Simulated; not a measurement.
# AuMg, PBE0: a self-consistent calculation at fixed positions

Program: an electronic-structure code (development build), plane waves with its own PAW datasets. The cell is strained, with displaced atoms. It was generated, and needn't be a real material.

## Input

Lengths are in Å, energies in eV and positions fractional. Keys for the starting density, mixing and convergence are left out.

```yaml
crystal:
  lattice:
    - [3.160689, -0.075737, 0.021006]
    - [-0.075737, 3.221063, 0.000395]
    - [0.021006, 0.000395, 3.39494]
  atoms:
    - { symbol: Au, position: [0.074198, 0.973994, 0.942205] }
    - { symbol: Mg, position: [0.557682, 0.565174, 0.520056] }
kpoints:
  mp_grid: { grid: [4, 4, 4], shift: [0, 0, 0] }
magnetization:
  spin_polarized: false
scf:
  occupations: { method: gaussian, width: 0.0721 }
hamiltonian:
  pseudopotentials: { kind: paw }
  xc: pbe0
basis:
  ecutwfc: 420
```

## Result

The hybrid ran on the mesh above. Its free energy and density were then corrected to a 6×6×5 mesh, by adding the change that a PBE run showed between the two meshes.

- Free energy: -15074.4821 eV per cell, -7537.2411 eV per atom (its zero depends on the PAW datasets)
- Valence electrons: 29
- k-points at the start of the run: 36
- Spin: not polarised

Electrons near each atom are the smooth valence density's integral over a sphere (radii in Å: Au 1.40, Mg 1.40). The spheres may overlap, only waves up to 11 Å⁻¹ are summed, and the values aren't ionic charges.

| Atom | Electrons |
|---|---|
| Au 1 | 17.96 |
| Mg 2 | 9.23 |

Long-wave Fourier components of the smooth valence density, as its integral over the cell times exp(-iG·r), in electrons:

| h k l | d, Å | Re | Im |
|---|---|---|---|
| 0 0 1 | 3.395 | 4.68 | 5.61 |
| 0 1 0 | 3.218 | 5.56 | 5.00 |
| 1 0 0 | 3.158 | 4.17 | -2.95 |
| 0 1 1 | 2.336 | 13.0 | 1.27 |
| 0 1 -1 | 2.335 | 14.7 | -3.52 |
| 1 0 1 | 2.327 | 14.3 | -3.83 |
| 1 -1 0 | 2.309 | 13.3 | -4.85 |
| 1 0 -1 | 2.297 | 11.9 | -7.85 |
| 1 1 0 | 2.202 | 12.2 | -6.67 |
| 1 -1 1 | 1.917 | 0.70 | -1.28 |
| 1 -1 -1 | 1.902 | -1.99 | -6.34 |
| 1 1 1 | 1.856 | 2.70 | 4.66 |
| 1 1 -1 | 1.840 | 0.39 | -0.44 |
| 0 0 2 | 1.697 | 8.78 | 2.12 |

This state isn't known to be the ground state.
